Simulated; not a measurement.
# Ca2O10Si2Sn2, r2SCAN: a self-consistent calculation at fixed positions

Program: an electronic-structure code (development build), plane waves with its own PAW datasets. The cell is strained, with displaced atoms. It was generated, and needn't be a real material.

## Input

Lengths are in Å, energies in eV and positions fractional. Keys for the starting density, mixing and convergence are left out.

```yaml
crystal:
  lattice:
    - [-7.212096, 0.056987, 0.056333]
    - [-1.322093, -4.376852, 3.06894]
    - [-1.392913, 4.416246, 3.095549]
  atoms:
    - { symbol: Ca, position: [0.745148, 0.85077, 0.172778] }
    - { symbol: Ca, position: [0.255461, 0.176148, 0.830696] }
    - { symbol: O, position: [0.617093, 0.226825, 0.62779] }
    - { symbol: O, position: [0.874767, 0.36975, 0.771774] }
    - { symbol: O, position: [0.377296, 0.781336, 0.376283] }
    - { symbol: O, position: [0.124479, 0.629478, 0.192544] }
    - { symbol: O, position: [0.245463, 0.457648, 0.56077] }
    - { symbol: O, position: [0.745756, 0.575448, 0.46185] }
    - { symbol: Si, position: [0.247641, 0.787028, 0.171393] }
    - { symbol: Si, position: [0.755894, 0.20044, 0.839889] }
    - { symbol: O, position: [0.130215, 0.099171, 0.268114] }
    - { symbol: O, position: [0.382322, 0.745114, 0.916199] }
    - { symbol: O, position: [0.877497, 0.924821, 0.734357] }
    - { symbol: O, position: [0.621767, 0.270914, 0.088137] }
    - { symbol: Sn, position: [0.486905, 0.490064, 0.488192] }
    - { symbol: Sn, position: [0.006583, 0.482015, 0.493206] }
kpoints:
  mp_grid: { grid: [3, 4, 4], shift: [0.0, 0.0, 0.5] }
magnetization:
  spin_polarized: false
scf:
  occupations: { method: gaussian, width: 0.0266 }
  lower_state_search: "off"
hamiltonian:
  pseudopotentials: { kind: paw }
  xc: r2scan
basis:
  ecutwfc: 500
```

## Result

- Free energy: -22692.2769 eV per cell, -1418.2673 eV per atom (its zero depends on the PAW datasets)
- Energy extrapolated to zero smearing: -22692.2769 eV per cell
- Valence electrons: 116
- k-points at the start of the run: 24
- Spin: not polarised

Electrons near each atom are the smooth valence density's integral over a sphere (radii in Å: Ca 1.40, O 0.95, Si 1.40, Sn 1.40). The spheres may overlap, only waves up to 11 Å⁻¹ are summed, and the values aren't ionic charges.

| Atom | Electrons |
|---|---|
| Ca 1 | 8.32 |
| Ca 2 | 8.34 |
| O 3 | 5.87 |
| O 4 | 6.10 |
| O 5 | 5.94 |
| O 6 | 6.11 |
| O 7 | 6.06 |
| O 8 | 5.85 |
| Si 9 | 9.86 |
| Si 10 | 10.37 |
| O 11 | 5.96 |
| O 12 | 6.05 |
| O 13 | 6.03 |
| O 14 | 6.15 |
| Sn 15 | 13.42 |
| Sn 16 | 13.25 |

Long-wave Fourier components of the smooth valence density, as the integral over the cell of the density times exp(-iG·r), in electrons:

| h k l | d, Å | Re | Im |
|---|---|---|---|
| 1 0 0 | 6.577 | -0.99 | -1.63 |
| 0 0 1 | 5.050 | -19.6 | -0.30 |
| 0 1 0 | 5.022 | -20.0 | -2.12 |
| 1 0 1 | 4.902 | -4.61 | 1.12 |
| 1 1 0 | 4.829 | 4.33 | 1.44 |
| 0 1 -1 | 4.396 | 10.2 | 1.30 |
| 1 -1 1 | 3.676 | -3.22 | -1.62 |
| 1 1 -1 | 3.635 | 2.70 | 0.52 |
| 1 -1 0 | 3.478 | -2.90 | 3.00 |
| 1 0 -1 | 3.470 | 3.18 | -0.30 |
| 1 1 1 | 3.361 | 1.45 | 0.61 |
| 2 0 1 | 3.329 | -32.7 | -1.86 |
| 2 1 0 | 3.291 | -31.2 | -0.82 |
| 2 0 0 | 3.289 | -6.06 | 0.29 |

This state isn't known to be the ground state.
